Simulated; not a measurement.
# Pt2Ge2, PBE with spin-orbit coupling: a self-consistent calculation at fixed positions

Program: an electronic-structure code (development build), plane waves with its own PAW datasets. The cell is a known structure type with other elements put in, then strained and with its atoms displaced. It was generated, and needn't be a real material.

## Input

Lengths are in Å, energies in eV and positions fractional. Keys for the starting density, mixing and convergence are left out.

```yaml
crystal:
  lattice:
    - [1.921688, 3.322414, 0.010665]
    - [-1.914391, 3.318201, 0.009319]
    - [0.001785, 0.015307, 5.074674]
  atoms:
    - { symbol: Pt, position: [0.963722, 0.020423, 0.99461] }
    - { symbol: Pt, position: [0.016912, 0.967832, 0.501882] }
    - { symbol: Ge, position: [0.333257, 0.328356, 0.257384] }
    - { symbol: Ge, position: [0.646291, 0.649065, 0.719142] }
kpoints:
  mp_grid: { grid: [5, 5, 4], shift: [0.0, 0.5, 0.0] }
magnetization:
  noncollinear: true
  spin_orbit: true
scf:
  occupations: { method: cold, width: 0.0477 }
hamiltonian:
  pseudopotentials: { kind: paw_fr }
  xc: pbe
basis:
  ecutwfc: 420
```

## Result

- Free energy: -33706.4329 eV per cell, -8426.6082 eV per atom (its zero depends on the PAW datasets)
- Energy extrapolated to zero smearing: -33706.4327 eV per cell
- Valence electrons: 64
- k-points at the start of the run: 51
- Spin: spinor wavefunctions, with every site's spin moment under 0.01 μB

Electrons near each atom are the smooth valence density's integral over a sphere (radii in Å: Pt 1.40, Ge 1.40). The spheres may overlap, only waves up to 11 Å⁻¹ are summed, and the values aren't ionic charges.

| Atom | Electrons |
|---|---|
| Pt 1 | 17.36 |
| Pt 2 | 17.53 |
| Ge 3 | 13.20 |
| Ge 4 | 13.28 |

Long-wave Fourier components of the smooth valence density, as its integral over the cell times exp(-iG·r), in electrons:

| h k l | d, Å | Re | Im |
|---|---|---|---|
| 0 0 1 | 5.075 | -2.85 | 0.47 |
| 1 0 0 | 3.325 | 12.0 | 0.69 |
| 1 1 0 | 3.320 | 15.3 | 1.18 |
| 0 1 0 | 3.318 | 12.4 | 0.09 |
| 1 1 1 | 2.786 | 17.1 | 4.15 |
| 1 0 1 | 2.786 | -14.1 | 1.92 |
| 0 1 1 | 2.780 | -14.0 | -4.95 |
| 1 0 -1 | 2.776 | 16.2 | 2.76 |
| 0 1 -1 | 2.774 | 16.7 | -3.84 |
| 1 1 -1 | 2.771 | -15.7 | -1.38 |
| 0 0 2 | 2.537 | 1.46 | -2.10 |
| 1 1 2 | 2.022 | 15.3 | 2.27 |
| 1 0 2 | 2.021 | 23.2 | 3.35 |
| 0 1 2 | 2.018 | 23.1 | 3.02 |

This state isn't known to be the ground state.
